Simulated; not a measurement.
# BrBi2YbO4, a composed functional: a self-consistent calculation at fixed positions

Program: an electronic-structure code (development build), plane waves with its own PAW datasets. The cell is a known structure type with other elements put in, then strained and with its atoms displaced. It was generated, and needn't be a real material.

## Input

Lengths are in Å, energies in eV and positions fractional. Keys for the starting density, mixing and convergence are left out.

```yaml
crystal:
  lattice:
    - [3.737084, -0.011093, -0.017687]
    - [-0.011093, 3.72751, -0.018924]
    - [-0.041616, -0.044525, 8.7188]
  atoms:
    - { symbol: Br, position: [0.928575, 0.050986, 0.504991] }
    - { symbol: Bi, position: [0.511645, 0.532966, 0.732017] }
    - { symbol: Bi, position: [0.550639, 0.55735, 0.275946] }
    - { symbol: Yb, position: [0.969978, 0.969374, 0.985229] }
    - { symbol: O, position: [0.546224, 0.031184, 0.866335] }
    - { symbol: O, position: [0.953765, 0.55484, 0.809079] }
    - { symbol: O, position: [0.492779, 0.984186, 0.13646] }
    - { symbol: O, position: [0.984188, 0.459079, 0.155393] }
kpoints:
  mp_grid: { grid: [5, 5, 2], shift: [0.0, 0.0, 0.0] }
magnetization:
  spin_polarized: false
scf:
  occupations: { method: fermi_dirac }
  lower_state_search: "off"
hamiltonian:
  pseudopotentials: { kind: paw }
  xc: { exchange: { rpw86: 0.68, rpbe: 0.32 }, correlation: pbesol }
basis:
  ecutwfc: 420
```

## Result

- Free energy: -43919.5758 eV per cell, -5489.9470 eV per atom (its zero depends on the PAW datasets)
- Energy extrapolated to zero smearing: -43919.4486 eV per cell
- Valence electrons: 85
- k-points at the start of the run: 26
- Spin: not polarised

Electrons near each atom are the smooth valence density's integral over a sphere (radii in Å: Br 1.40, Bi 1.40, Yb 1.40, O 0.95). The spheres may overlap, only waves up to 11 Å⁻¹ are summed, and the values aren't ionic charges.

| Atom | Electrons |
|---|---|
| Br 1 | 6.18 |
| Bi 2 | 13.42 |
| Bi 3 | 13.05 |
| Yb 4 | 22.55 |
| O 5 | 5.88 |
| O 6 | 6.02 |
| O 7 | 5.78 |
| O 8 | 5.79 |

Long-wave Fourier components of the smooth valence density, as its integral over the cell times exp(-iG·r), in electrons:

| h k l | d, Å | Re | Im |
|---|---|---|---|
| 0 0 1 | 8.718 | 25.5 | 2.88 |
| 0 0 2 | 4.359 | -3.76 | 2.92 |
| 1 0 0 | 3.737 | 3.06 | 11.9 |
| 0 1 0 | 3.727 | 3.93 | 7.48 |
| 1 0 -1 | 3.447 | 15.0 | 1.01 |
| 0 1 -1 | 3.440 | 18.9 | 2.58 |
| 1 0 1 | 3.423 | 14.3 | 4.62 |
| 0 1 1 | 3.415 | 17.8 | 4.12 |
| 0 0 3 | 2.906 | 3.22 | 1.44 |
| 1 0 -2 | 2.851 | 31.0 | -0.86 |
| 0 1 -2 | 2.847 | 36.9 | -5.64 |
| 1 0 2 | 2.824 | 24.6 | 1.29 |
| 0 1 2 | 2.819 | 32.9 | 0.84 |
| 1 -1 0 | 2.647 | 14.4 | 1.53 |

This state isn't known to be the ground state.
